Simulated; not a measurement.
# Ni4C4O12, PBE +U: a self-consistent calculation at fixed positions

Program: an electronic-structure code (development build), plane waves with its own PAW datasets. The cell matches entry 9007712 of the Crystallography Open Database, at 0.978 times its volume per atom.

## Input

Lengths are in Å, energies in eV and positions fractional. Keys for the starting density, mixing and convergence are left out.

```yaml
crystal:
  lattice:
    - [2.2886574, -1.3213638, 9.7500964]
    - [-2.2886574, 1.32135387, 4.8750482]
    - [2.2886574, 3.96407154, 0.0]
  atoms:
    - { symbol: Ni, position: [0.0, 0.0, 0.0] }
    - { symbol: Ni, position: [0.5, 0.0, 0.5] }
    - { symbol: Ni, position: [0.0, 0.5, 0.5] }
    - { symbol: Ni, position: [0.5, 0.5, 0.0] }
    - { symbol: C, position: [0.25, 0.25, 0.0] }
    - { symbol: C, position: [0.75, 0.25, 0.5] }
    - { symbol: C, position: [0.25, 0.75, 0.5] }
    - { symbol: C, position: [0.75, 0.75, 0.0] }
    - { symbol: O, position: [0.25, 0.25, 0.7201] }
    - { symbol: O, position: [0.75, 0.25, 0.2201] }
    - { symbol: O, position: [0.38995, 0.9701, 0.13995] }
    - { symbol: O, position: [0.88995, 0.9701, 0.63995] }
    - { symbol: O, position: [0.11005, 0.5299, 0.13995] }
    - { symbol: O, position: [0.61005, 0.5299, 0.63995] }
    - { symbol: O, position: [0.25, 0.75, 0.7799] }
    - { symbol: O, position: [0.75, 0.75, 0.2799] }
    - { symbol: O, position: [0.11005, 0.0299, 0.36005] }
    - { symbol: O, position: [0.61005, 0.0299, 0.86005] }
    - { symbol: O, position: [0.38995, 0.4701, 0.36005] }
    - { symbol: O, position: [0.88995, 0.4701, 0.86005] }
kpoints:
  mp_grid: { grid: [3, 5, 4], shift: [0.0, 0.5, 0.0] }
magnetization:
  spin_polarized: true
scf:
  occupations: { method: fermi_dirac }
hamiltonian:
  pseudopotentials: { kind: paw }
  xc: pbe
  hubbard:
    projectors: all-electron-ortho-atomic
    sites: [{ species: Ni, l: d, u_eff: 5.01 }]
basis:
  ecutwfc: 420
```

## Result

- Free energy: -31160.8857 eV per cell, -1558.0443 eV per atom (its zero depends on the PAW datasets)
- Energy extrapolated to zero smearing: -31160.8857 eV per cell
- Valence electrons: 160
- k-points at the start of the run: 31 (the crystal's symmetry wasn't imposed)
- Spin: collinear
- Total spin moment of the cell: about 0.0 μB

Electrons near each atom are the smooth valence density's integral over a sphere (radii in Å: Ni 1.38, C 1.06, O 0.95). The spheres may overlap, only waves up to 11 Å⁻¹ are summed, and the values aren't ionic charges. The spin moments are the program's own, from other spheres that don't overlap.

| Atom | Electrons | Spin moment, μB |
|---|---|---|
| Ni 1 | 17.53 | -1.70 |
| Ni 2 | 17.53 | -1.70 |
| Ni 3 | 17.53 | 1.70 |
| Ni 4 | 17.53 | 1.70 |
| C 5 | 6.01 | 0.00 |
| C 6 | 6.01 | 0.00 |
| C 7 | 6.01 | 0.00 |
| C 8 | 6.01 | 0.00 |
| O 9 | 6.02 | 0.00 |
| O 10 | 6.02 | 0.00 |
| O 11 | 6.02 | 0.00 |
| O 12 | 6.02 | 0.00 |
| O 13 | 6.02 | 0.00 |
| O 14 | 6.02 | 0.00 |
| O 15 | 6.02 | 0.00 |
| O 16 | 6.02 | 0.00 |
| O 17 | 6.02 | 0.00 |
| O 18 | 6.02 | 0.00 |
| O 19 | 6.02 | 0.00 |
| O 20 | 6.02 | 0.00 |

Long-wave Fourier components of the smooth valence density, as its integral over the cell times exp(-iG·r), in electrons:

| h k l | d, Å | Re | Im |
|---|---|---|---|
| 1 1 -1 | 3.485 | 35.8 | 0.00 |
| 2 0 0 | 3.485 | 35.8 | 0.00 |
| 1 1 1 | 3.485 | 35.8 | 0.00 |
| 3 1 -1 | 2.688 | 68.1 | 0.00 |
| 2 2 0 | 2.688 | 68.1 | 0.00 |
| 3 1 1 | 2.688 | 68.1 | 0.00 |
| 4 2 0 | 2.438 | -3.81 | 0.00 |
| 0 0 2 | 2.289 | 33.1 | 0.00 |
| 1 -1 -1 | 2.289 | 33.1 | 0.00 |
| 1 -1 1 | 2.289 | 33.1 | 0.00 |
| 2 1 -2 | 2.072 | -29.7 | 0.00 |
| 3 0 -1 | 2.072 | 29.7 | 0.00 |
| 1 2 -1 | 2.072 | 29.7 | 0.00 |
| 3 0 1 | 2.072 | -29.7 | 0.00 |

This state isn't known to be the ground state.
